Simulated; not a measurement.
# KF, r2SCAN0: a self-consistent calculation at fixed positions

Program: an electronic-structure code (development build), plane waves with its own PAW datasets. The cell is strained, with displaced atoms. It was generated, and needn't be a real material.

## Input

Lengths are in Å, energies in eV and positions fractional. Keys for the starting density, mixing and convergence are left out.

```yaml
crystal:
  lattice:
    - [0.010088, 2.646104, 2.742918]
    - [2.729525, -0.01036, 2.763366]
    - [2.741334, 2.678361, -0.022169]
  atoms:
    - { symbol: K, position: [0.998738, 0.015478, 0.966133] }
    - { symbol: F, position: [0.507475, 0.475761, 0.536141] }
kpoints:
  mp_grid: { grid: [4, 3, 3], shift: [0, 0, 0] }
magnetization:
  spin_polarized: false
scf:
  occupations: { method: fermi_dirac }
hamiltonian:
  pseudopotentials: { kind: paw }
  xc: r2scan0
basis:
  ecutwfc: 500
```

## Result

The hybrid ran on the mesh above. Its free energy and density were then corrected to a 6×6×6 mesh, by adding the change that an r2SCAN run showed between the two meshes.

- Free energy: -2354.5782 eV per cell, -1177.2891 eV per atom (its zero depends on the PAW datasets)
- Valence electrons: 16
- k-points at the start of the run: 19
- Spin: not polarised

Electrons near each atom are the smooth valence density's integral over a sphere (radii in Å: K 1.40, F 0.96). The spheres may overlap, only waves up to 11 Å⁻¹ are summed, and the values aren't ionic charges.

| Atom | Electrons |
|---|---|
| K 1 | 7.85 |
| F 2 | 6.74 |

Long-wave Fourier components of the smooth valence density, as its integral over the cell times exp(-iG·r), in electrons:

| h k l | d, Å | Re | Im |
|---|---|---|---|
| 0 0 1 | 3.166 | -0.45 | 2.42 |
| 0 1 0 | 3.148 | -0.44 | -1.38 |
| 1 1 1 | 3.132 | -0.49 | 1.34 |
| 1 0 0 | 3.116 | -0.49 | 0.31 |
| 1 1 0 | 2.764 | 10.0 | 0.15 |
| 0 1 1 | 2.730 | 9.91 | 0.13 |
| 1 0 1 | 2.667 | 9.46 | -0.44 |
| 1 0 -1 | 1.943 | 6.51 | 0.13 |
| 1 2 1 | 1.942 | 6.62 | 0.19 |
| 0 1 -1 | 1.935 | 6.18 | 0.59 |
| 1 1 2 | 1.916 | 6.11 | -0.42 |
| 2 1 1 | 1.904 | 6.34 | -0.29 |
| 1 -1 0 | 1.900 | 6.31 | -0.47 |
| 1 1 -1 | 1.668 | -1.11 | -1.59 |

This state isn't known to be the ground state.
